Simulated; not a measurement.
# MnCo3F, a composed functional: a self-consistent calculation at fixed positions

Program: an electronic-structure code (development build), plane waves with its own PAW datasets. The cell is a known structure type with other elements put in, at an estimated volume. It was generated, and needn't be a real material.

## Input

Lengths are in Å, energies in eV and positions fractional. Keys for the starting density, mixing and convergence are left out.

```yaml
crystal:
  lattice:
    - [3.64889261, 0.0, 0.0]
    - [0.0, 3.64889261, 0.0]
    - [0.0, 0.0, 3.64889261]
  atoms:
    - { symbol: Mn, position: [0.0, 0.0, 0.0], spin: 4.5 }
    - { symbol: Co, position: [0.0, 0.5, 0.5], spin: 3.0 }
    - { symbol: Co, position: [0.5, 0.0, 0.5], spin: 3.0 }
    - { symbol: Co, position: [0.5, 0.5, 0.0], spin: 3.0 }
    - { symbol: F, position: [0.5, 0.5, 0.5], spin: 0.0 }
kpoints:
  mp_grid: { grid: [3, 3, 3], shift: [0, 0, 0] }
magnetization:
  spin_polarized: true
scf:
  occupations: { method: fermi_dirac }
hamiltonian:
  pseudopotentials: { kind: paw }
  xc: { exchange: pbe, correlation: pbe, exx: { coeff: 0.073 } }
basis:
  ecutwfc: 420
```

## Result

The hybrid ran on the mesh above. Its free energy and density were then corrected to a 5×5×5 mesh, by adding the change that a PBE run showed between the two meshes.

- Free energy: -20077.1188 eV per cell, -4015.4238 eV per atom (its zero depends on the PAW datasets)
- Valence electrons: 73
- k-points at the start of the run: 4
- Spin: collinear
- Total spin moment of the cell: about 9.3 μB

Electrons near each atom are the smooth valence density's integral over a sphere (radii in Å: Mn 1.40, Co 1.39, F 0.96). The spheres may overlap, only waves up to 11 Å⁻¹ are summed, and the values aren't ionic charges. The spin moments are the program's own, from other spheres that don't overlap.

| Atom | Electrons | Spin moment, μB |
|---|---|---|
| Mn 1 | 14.81 | 3.50 |
| Co 2 | 17.67 | 1.66 |
| Co 3 | 17.67 | 1.66 |
| Co 4 | 17.67 | 1.66 |
| F 5 | 7.11 | 0.14 |

Long-wave Fourier components of the smooth valence density, as its integral over the cell times exp(-iG·r), in electrons:

| h k l | d, Å | Re | Im |
|---|---|---|---|
| 0 0 1 | 3.649 | -7.76 | 0.00 |
| 0 1 0 | 3.649 | -7.76 | 0.00 |
| 1 0 0 | 3.649 | -7.76 | 0.00 |
| 0 1 1 | 2.580 | 2.54 | 0.00 |
| 0 1 -1 | 2.580 | 2.54 | 0.00 |
| 1 0 1 | 2.580 | 2.54 | 0.00 |
| 1 0 -1 | 2.580 | 2.54 | 0.00 |
| 1 1 0 | 2.580 | 2.54 | 0.00 |
| 1 -1 0 | 2.580 | 2.54 | 0.00 |
| 1 1 1 | 2.107 | 33.8 | 0.00 |
| 1 1 -1 | 2.107 | 33.8 | 0.00 |
| 1 -1 1 | 2.107 | 33.8 | 0.00 |
| 1 -1 -1 | 2.107 | 33.8 | 0.00 |
| 0 0 2 | 1.824 | 36.9 | 0.00 |

This state isn't known to be the ground state.
